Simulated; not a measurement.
# Ni4Tb2P4, r2SCAN: a self-consistent calculation at fixed positions

Program: an electronic-structure code (development build), plane waves with its own PAW datasets. The cell is strained, with displaced atoms. It was generated, and needn't be a real material. It carries a charge of -2 e.

## Input

Lengths are in Å, energies in eV and positions fractional. Keys for the starting density, mixing and convergence are left out.

```yaml
crystal:
  lattice:
    - [-1.83217, 5.769995, 4.799162]
    - [3.857536, 0.089447, -0.031061]
    - [2.011064, 1.985316, -4.80208]
  atoms:
    - { symbol: Ni, position: [0.362299, 0.263592, 0.872827] }
    - { symbol: Ni, position: [0.915868, 0.199796, 0.416433] }
    - { symbol: Ni, position: [0.097868, 0.745271, 0.568343] }
    - { symbol: Ni, position: [0.604979, 0.749308, 0.100321] }
    - { symbol: Tb, position: [0.004044, 0.994621, 0.962862] }
    - { symbol: Tb, position: [0.487263, 0.007389, 0.526565] }
    - { symbol: P, position: [0.19371, 0.334365, 0.418634] }
    - { symbol: P, position: [0.688928, 0.38216, 0.90746] }
    - { symbol: P, position: [0.342778, 0.563839, 0.037528] }
    - { symbol: P, position: [0.785449, 0.584202, 0.497225] }
kpoints:
  mp_grid: { grid: [3, 5, 4], shift: [0.0, 0.0, 0.0] }
magnetization:
  spin_polarized: false
scf:
  occupations: { method: methfessel_paxton, width: 0.0606 }
hamiltonian:
  pseudopotentials: { kind: paw }
  xc: r2scan
total_charge: -2
basis:
  ecutwfc: 500
```

## Result

- Free energy: -46295.3115 eV per cell, -4629.5311 eV per atom (its zero depends on the PAW datasets)
- Energy extrapolated to zero smearing: -46295.3121 eV per cell
- Valence electrons: 132
- k-points at the start of the run: 31
- Spin: not polarised

Electrons near each atom are the smooth valence density's integral over a sphere (radii in Å: Ni 1.38, Tb 1.40, P 1.39). The spheres may overlap, only waves up to 11 Å⁻¹ are summed, and the values aren't ionic charges.

| Atom | Electrons |
|---|---|
| Ni 1 | 18.76 |
| Ni 2 | 18.56 |
| Ni 3 | 18.45 |
| Ni 4 | 18.76 |
| Tb 5 | 17.07 |
| Tb 6 | 17.19 |
| P 7 | 5.39 |
| P 8 | 4.97 |
| P 9 | 6.52 |
| P 10 | 5.34 |

Long-wave Fourier components of the smooth valence density, as the integral over the cell of the density times exp(-iG·r), in electrons:

| h k l | d, Å | Re | Im |
|---|---|---|---|
| 1 0 0 | 7.182 | 2.67 | -5.06 |
| 0 0 1 | 4.926 | -4.81 | 6.17 |
| 1 0 -1 | 4.785 | -35.1 | 2.31 |
| 1 -1 -1 | 3.595 | 21.5 | 3.11 |
| 1 0 1 | 3.592 | 2.27 | -0.10 |
| 2 0 0 | 3.591 | 32.8 | 0.69 |
| 0 1 0 | 3.556 | 21.6 | -1.02 |
| 0 1 1 | 3.467 | 0.94 | 3.60 |
| 2 0 -1 | 3.432 | -1.97 | -1.36 |
| 1 -1 0 | 3.329 | 10.7 | 2.87 |
| 1 1 0 | 3.061 | -0.02 | 0.08 |
| 2 -1 -1 | 3.010 | -7.09 | -16.2 |
| 1 1 1 | 2.798 | -23.2 | -4.57 |
| 2 -1 0 | 2.671 | -20.4 | -0.80 |

This state isn't known to be the ground state. Spin polarisation was switched off, and a magnetic state may lie much lower.
